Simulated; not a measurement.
# Mn2Tb2Zn2Te6, PBE: a self-consistent calculation at fixed positions

Program: an electronic-structure code (development build), plane waves with its own PAW datasets. The cell is a known structure type with other elements put in, then strained and with its atoms displaced. It was generated, and needn't be a real material.

## Input

Lengths are in Å, energies in eV and positions fractional. Keys for the starting density, mixing and convergence are left out.

```yaml
crystal:
  lattice:
    - [4.006364, 0.069506, -0.026967]
    - [1.871221, -7.666567, -0.060609]
    - [0.071497, -0.065808, -11.129861]
  atoms:
    - { symbol: Mn, position: [0.723601, 0.508274, 0.748194] }
    - { symbol: Mn, position: [0.283288, 0.487741, 0.238466] }
    - { symbol: Tb, position: [0.015753, 0.016466, 0.997979] }
    - { symbol: Tb, position: [0.020983, 0.983072, 0.501959] }
    - { symbol: Zn, position: [0.465175, 0.053612, 0.73552] }
    - { symbol: Zn, position: [0.531486, 0.911281, 0.245429] }
    - { symbol: Te, position: [0.390552, 0.242227, 0.936434] }
    - { symbol: Te, position: [0.619618, 0.750306, 0.440048] }
    - { symbol: Te, position: [0.614375, 0.762211, 0.057727] }
    - { symbol: Te, position: [0.389307, 0.247544, 0.556118] }
    - { symbol: Te, position: [0.074756, 0.867748, 0.75458] }
    - { symbol: Te, position: [0.901745, 0.123574, 0.252531] }
kpoints:
  mp_grid: { grid: [5, 3, 2], shift: [0.5, 0.5, 0.5] }
magnetization:
  spin_polarized: false
scf:
  occupations: { method: fermi_dirac }
  lower_state_search: "off"
hamiltonian:
  pseudopotentials: { kind: paw }
  xc: pbe
basis:
  ecutwfc: 420
```

## Result

- Free energy: -76187.5884 eV per cell, -6348.9657 eV per atom (its zero depends on the PAW datasets)
- Energy extrapolated to zero smearing: -76186.3390 eV per cell
- Valence electrons: 188
- k-points at the start of the run: 15
- Spin: not polarised

Electrons near each atom are the smooth valence density's integral over a sphere (radii in Å: Mn 1.40, Tb 1.40, Zn 1.40, Te 1.40). The spheres may overlap, only waves up to 11 Å⁻¹ are summed, and the values aren't ionic charges.

| Atom | Electrons |
|---|---|
| Mn 1 | 13.65 |
| Mn 2 | 13.65 |
| Tb 3 | 17.17 |
| Tb 4 | 17.12 |
| Zn 5 | 11.62 |
| Zn 6 | 11.63 |
| Te 7 | 14.28 |
| Te 8 | 14.30 |
| Te 9 | 14.27 |
| Te 10 | 14.22 |
| Te 11 | 14.34 |
| Te 12 | 14.27 |

Long-wave Fourier components of the smooth valence density, as its integral over the cell times exp(-iG·r), in electrons:

| h k l | d, Å | Re | Im |
|---|---|---|---|
| 0 0 1 | 11.129 | 0.17 | 0.61 |
| 0 1 0 | 7.697 | 48.8 | 2.43 |
| 0 1 1 | 6.368 | 7.89 | -1.59 |
| 0 1 -1 | 6.294 | -7.82 | -3.06 |
| 0 0 2 | 5.564 | -2.43 | -2.32 |
| 0 1 2 | 4.536 | 20.6 | -1.57 |
| 0 1 -2 | 4.483 | 20.6 | -2.24 |
| 1 0 0 | 3.908 | -10.6 | -1.10 |
| 0 2 0 | 3.849 | 15.7 | 3.52 |
| 1 1 0 | 3.843 | 2.76 | -2.40 |
| 0 0 3 | 3.709 | -1.80 | 1.22 |
| 1 0 1 | 3.699 | 3.72 | 0.84 |
| 1 0 -1 | 3.676 | -2.81 | -1.97 |
| 0 2 1 | 3.651 | -3.28 | -1.09 |

This state isn't known to be the ground state.
